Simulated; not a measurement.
# Na6Mo2N3O5, revPBE: a self-consistent calculation at fixed positions

Program: an electronic-structure code (development build), plane waves with its own PAW datasets. The cell is a crystal's, with a point defect. It was generated, and needn't be a real material.

## Input

Lengths are in Å, energies in eV and positions fractional. Keys for the starting density, mixing and convergence are left out.

```yaml
crystal:
  lattice:
    - [7.185008, -0.042781, -0.032283]
    - [-0.036898, 6.2931, 0.004277]
    - [-0.02512, 0.003859, 5.584809]
  atoms:
    - { symbol: Na, position: [0.258964, 0.328959, 0.980235] }
    - { symbol: Na, position: [0.254144, 0.677046, 0.476163] }
    - { symbol: Na, position: [0.768187, 0.322274, 0.988325] }
    - { symbol: Na, position: [0.749771, 0.667797, 0.473654] }
    - { symbol: Mo, position: [0.006138, 0.833987, 0.988956] }
    - { symbol: Mo, position: [0.490247, 0.158851, 0.503764] }
    - { symbol: "N", position: [0.221567, 0.676851, 0.910707] }
    - { symbol: O, position: [0.314828, 0.306011, 0.41125] }
    - { symbol: O, position: [0.78479, 0.699904, 0.891396] }
    - { symbol: O, position: [0.711244, 0.302326, 0.413032] }
    - { symbol: Na, position: [0.517915, 0.826617, 0.989721] }
    - { symbol: Na, position: [0.00074, 0.168845, 0.491797] }
    - { symbol: "N", position: [0.512607, 0.177573, 0.821372] }
    - { symbol: "N", position: [0.996361, 0.824254, 0.317589] }
    - { symbol: O, position: [0.002975, 0.092879, 0.893709] }
    - { symbol: O, position: [0.503131, 0.896523, 0.418268] }
kpoints:
  mp_grid: { grid: [3, 3, 3], shift: [0.5, 0.0, 0.5] }
magnetization:
  spin_polarized: false
scf:
  occupations: { method: fermi_dirac }
  lower_state_search: "off"
hamiltonian:
  pseudopotentials: { kind: paw }
  xc: revpbe
basis:
  ecutwfc: 420
```

## Result

- Free energy: -22857.5169 eV per cell, -1428.5948 eV per atom (its zero depends on the PAW datasets)
- Energy extrapolated to zero smearing: -22857.4183 eV per cell
- Valence electrons: 127
- k-points at the start of the run: 14
- Spin: not polarised

Electrons near each atom are the smooth valence density's integral over a sphere (radii in Å: Na 1.40, Mo 1.40, N 1.02, O 0.95). The spheres may overlap, only waves up to 11 Å⁻¹ are summed, and the values aren't ionic charges.

| Atom | Electrons |
|---|---|
| Na 1 | 8.46 |
| Na 2 | 8.42 |
| Na 3 | 8.40 |
| Na 4 | 8.46 |
| Mo 5 | 14.09 |
| Mo 6 | 14.80 |
| N 7 | 4.77 |
| O 8 | 5.92 |
| O 9 | 5.70 |
| O 10 | 5.69 |
| Na 11 | 8.45 |
| Na 12 | 8.38 |
| N 13 | 4.95 |
| N 14 | 4.85 |
| O 15 | 5.85 |
| O 16 | 5.84 |

Long-wave Fourier components of the smooth valence density, as its integral over the cell times exp(-iG·r), in electrons:

| h k l | d, Å | Re | Im |
|---|---|---|---|
| 1 0 0 | 7.184 | -1.31 | 1.46 |
| 0 1 0 | 6.293 | 10.9 | -0.46 |
| 0 0 1 | 5.585 | -1.49 | 1.13 |
| 1 -1 0 | 4.762 | 1.75 | -10.5 |
| 1 1 0 | 4.706 | -0.89 | 10.9 |
| 1 0 -1 | 4.428 | 15.9 | 0.62 |
| 1 0 1 | 4.390 | 14.8 | 1.64 |
| 0 1 1 | 4.180 | 1.62 | 12.2 |
| 0 1 -1 | 4.174 | -2.66 | 9.58 |
| 1 -1 -1 | 3.636 | 7.30 | 0.71 |
| 1 -1 1 | 3.611 | 6.27 | 3.37 |
| 1 1 -1 | 3.607 | 5.30 | 1.69 |
| 2 0 0 | 3.592 | 5.06 | 2.70 |
| 1 1 1 | 3.590 | 5.10 | -0.38 |

This state isn't known to be the ground state.
